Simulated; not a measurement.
# NiRh2Se4, PBE with spin-orbit coupling: a self-consistent calculation at fixed positions

Program: an electronic-structure code (development build), plane waves with its own PAW datasets. The cell is strained, with displaced atoms. It was generated, and needn't be a real material.

## Input

Lengths are in Å, energies in eV and positions fractional. Keys for the starting density, mixing and convergence are left out.

```yaml
crystal:
  lattice:
    - [0.060404, 3.602356, -0.01992]
    - [5.906934, 0.103988, -0.080294]
    - [-2.654753, 1.782267, -5.386815]
  atoms:
    - { symbol: Ni, position: [0.005458, 0.000373, 0.001259] }
    - { symbol: Rh, position: [0.26491, 0.692615, 0.457873] }
    - { symbol: Rh, position: [0.737299, 0.277789, 0.539047] }
    - { symbol: Se, position: [0.368298, 0.979004, 0.27941] }
    - { symbol: Se, position: [0.625755, 0.020126, 0.724763] }
    - { symbol: Se, position: [0.88323, 0.458072, 0.238525] }
    - { symbol: Se, position: [0.114587, 0.546129, 0.765816] }
kpoints:
  mp_grid: { grid: [5, 4, 4], shift: [0.0, 0.5, 0.0] }
magnetization:
  noncollinear: true
  spin_orbit: true
scf:
  occupations: { method: fermi_dirac }
hamiltonian:
  pseudopotentials: { kind: paw_fr }
  xc: pbe
basis:
  ecutwfc: 420
```

## Result

- Free energy: -40527.6380 eV per cell, -5789.6626 eV per atom (its zero depends on the PAW datasets)
- Energy extrapolated to zero smearing: -40527.5791 eV per cell
- Valence electrons: 116
- k-points at the start of the run: 40
- Spin: spinor wavefunctions, with every site's spin moment under 0.01 μB

Electrons near each atom are the smooth valence density's integral over a sphere (radii in Å: Ni 1.38, Rh 1.40, Se 1.40). The spheres may overlap, only waves up to 11 Å⁻¹ are summed, and the values aren't ionic charges.

| Atom | Electrons |
|---|---|
| Ni 1 | 17.76 |
| Rh 2 | 16.79 |
| Rh 3 | 16.77 |
| Se 4 | 15.26 |
| Se 5 | 15.31 |
| Se 6 | 15.40 |
| Se 7 | 15.33 |

Long-wave Fourier components of the smooth valence density, as the integral over the cell of the density times exp(-iG·r), in electrons:

| h k l | d, Å | Re | Im |
|---|---|---|---|
| 0 0 1 | 5.413 | -14.2 | -0.36 |
| 0 1 0 | 5.318 | 9.46 | -0.33 |
| 0 1 -1 | 5.045 | 13.5 | 0.00 |
| 1 0 1 | 3.427 | 13.5 | -0.81 |
| 1 0 0 | 3.406 | 13.6 | -0.67 |
| 0 1 1 | 3.167 | 16.2 | 1.24 |
| 1 1 0 | 3.120 | 10.4 | 1.16 |
| 1 -1 1 | 3.027 | 13.3 | -2.59 |
| 0 1 -2 | 2.995 | 21.0 | 0.31 |
| 0 2 -1 | 2.947 | 14.9 | 3.57 |
| 1 1 1 | 2.754 | -37.2 | -2.08 |
| 0 0 2 | 2.706 | -8.96 | 1.17 |
| 1 -1 0 | 2.669 | -38.7 | 0.81 |
| 0 2 0 | 2.659 | 32.8 | -3.47 |

This state isn't known to be the ground state.
